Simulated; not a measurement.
# Cr4S6, PBE: a self-consistent calculation at fixed positions

Program: an electronic-structure code (development build), plane waves with its own PAW datasets. The cell is disordered. It was generated, and needn't be a real material.

## Input

Lengths are in Å, energies in eV and positions fractional. Keys for the starting density, mixing and convergence are left out.

```yaml
crystal:
  lattice:
    - [5.798603, -0.718595, 0.03164]
    - [-0.88742, 5.559404, -0.509]
    - [-0.112704, 0.291302, 5.993955]
  atoms:
    - { symbol: Cr, position: [0.817845, 0.803937, 0.036929] }
    - { symbol: Cr, position: [0.930731, 0.556867, 0.409877] }
    - { symbol: Cr, position: [0.552038, 0.449314, 0.717771] }
    - { symbol: Cr, position: [0.241843, 0.951209, 0.688804] }
    - { symbol: S, position: [0.831523, 0.111284, 0.705849] }
    - { symbol: S, position: [0.431029, 0.375664, 0.28622] }
    - { symbol: S, position: [0.022403, 0.136289, 0.356471] }
    - { symbol: S, position: [0.580891, 0.807896, 0.431135] }
    - { symbol: S, position: [0.26318, 0.890422, 0.207417] }
    - { symbol: S, position: [0.586402, 0.139485, 0.017859] }
kpoints:
  mp_grid: { grid: [3, 4, 3], shift: [0.0, 0.0, 0.5] }
magnetization:
  spin_polarized: false
scf:
  occupations: { method: fermi_dirac }
  lower_state_search: "off"
hamiltonian:
  pseudopotentials: { kind: paw }
  xc: pbe
basis:
  ecutwfc: 420
```

## Result

- Free energy: -18911.1668 eV per cell, -1891.1167 eV per atom (its zero depends on the PAW datasets)
- Energy extrapolated to zero smearing: -18910.8609 eV per cell
- Valence electrons: 92
- k-points at the start of the run: 19
- Spin: not polarised

Electrons near each atom are the smooth valence density's integral over a sphere (radii in Å: Cr 1.40, S 1.32). The spheres may overlap, only waves up to 11 Å⁻¹ are summed, and the values aren't ionic charges.

| Atom | Electrons |
|---|---|
| Cr 1 | 12.93 |
| Cr 2 | 12.90 |
| Cr 3 | 12.90 |
| Cr 4 | 12.81 |
| S 5 | 5.25 |
| S 6 | 5.22 |
| S 7 | 5.33 |
| S 8 | 5.25 |
| S 9 | 5.32 |
| S 10 | 5.34 |

Long-wave Fourier components of the smooth valence density, as the integral over the cell of the density times exp(-iG·r), in electrons:

| h k l | d, Å | Re | Im |
|---|---|---|---|
| 0 0 1 | 5.995 | -9.23 | 3.12 |
| 1 0 0 | 5.611 | -0.55 | 9.53 |
| 0 1 0 | 5.425 | 4.04 | 9.56 |
| 1 -1 0 | 4.591 | 9.73 | -22.2 |
| 1 0 -1 | 4.162 | -8.13 | 20.2 |
| 0 1 -1 | 4.119 | 4.89 | -0.10 |
| 1 0 1 | 4.034 | -0.65 | -3.52 |
| 0 1 1 | 3.933 | 16.0 | 7.77 |
| 1 -1 1 | 3.669 | 17.0 | 7.79 |
| 1 -1 -1 | 3.621 | 1.51 | -0.20 |
| 1 1 0 | 3.450 | 0.87 | -3.41 |
| 1 1 -1 | 3.055 | -8.50 | -4.13 |
| 0 0 2 | 2.997 | -6.01 | -3.65 |
| 1 1 1 | 2.929 | 4.95 | 31.8 |

This state isn't known to be the ground state. Spin polarisation was switched off, and a magnetic state may lie much lower.
